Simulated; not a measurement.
# LaKN2, r2SCAN: a self-consistent calculation at fixed positions

Program: an electronic-structure code (development build), plane waves with its own PAW datasets. The cell is a known structure type with other elements put in, at an estimated volume. It was generated, and needn't be a real material.

## Input

Lengths are in Å, energies in eV and positions fractional. Keys for the starting density, mixing and convergence are left out.

```yaml
crystal:
  lattice:
    - [3.628478, 0.0, 0.0]
    - [-1.814239, 3.142355, 0.0]
    - [0.0, -2.0949, 6.353156]
  atoms:
    - { symbol: La, position: [0.5, 0.0, 0.5] }
    - { symbol: K, position: [0.0, 0.0, 0.0] }
    - { symbol: "N", position: [0.22, 0.44, 0.66] }
    - { symbol: "N", position: [0.78, 0.56, 0.34] }
kpoints:
  mp_grid: { grid: [6, 6, 3], shift: [0.0, 0.0, 0.0] }
magnetization:
  spin_polarized: false
scf:
  occupations: { method: fermi_dirac, width: 0.1378 }
  lower_state_search: "off"
hamiltonian:
  pseudopotentials: { kind: paw }
  xc: r2scan
basis:
  ecutwfc: 500
```

## Result

- Free energy: -8576.7646 eV per cell, -2144.1911 eV per atom (its zero depends on the PAW datasets)
- Energy extrapolated to zero smearing: -8576.6251 eV per cell
- Valence electrons: 30
- k-points at the start of the run: 34
- Spin: not polarised

Electrons near each atom are the smooth valence density's integral over a sphere (radii in Å: La 1.40, K 1.40, N 1.02). The spheres may overlap, only waves up to 11 Å⁻¹ are summed, and the values aren't ionic charges.

| Atom | Electrons |
|---|---|
| La 1 | 8.64 |
| K 2 | 7.87 |
| N 3 | 4.74 |
| N 4 | 4.74 |

Long-wave Fourier components of the smooth valence density, as its integral over the cell times exp(-iG·r), in electrons:

| h k l | d, Å | Re | Im |
|---|---|---|---|
| 0 0 1 | 6.353 | -6.04 | 0.00 |
| 0 0 2 | 3.177 | 6.63 | 0.00 |
| 0 1 -1 | 3.100 | 2.28 | 0.00 |
| 1 0 0 | 3.100 | 2.28 | 0.00 |
| 1 -1 0 | 3.100 | 2.28 | 0.00 |
| 0 1 0 | 2.984 | 2.58 | 0.00 |
| 1 0 -1 | 2.984 | 2.58 | 0.00 |
| 1 -1 1 | 2.984 | 2.58 | 0.00 |
| 0 1 -2 | 2.623 | 12.1 | 0.00 |
| 1 0 1 | 2.623 | 12.1 | 0.00 |
| 1 -1 -1 | 2.623 | 12.1 | 0.00 |
| 1 0 -2 | 2.425 | 5.80 | 0.00 |
| 1 -1 2 | 2.425 | 5.80 | 0.00 |
| 0 1 1 | 2.425 | 5.80 | 0.00 |

This state isn't known to be the ground state.
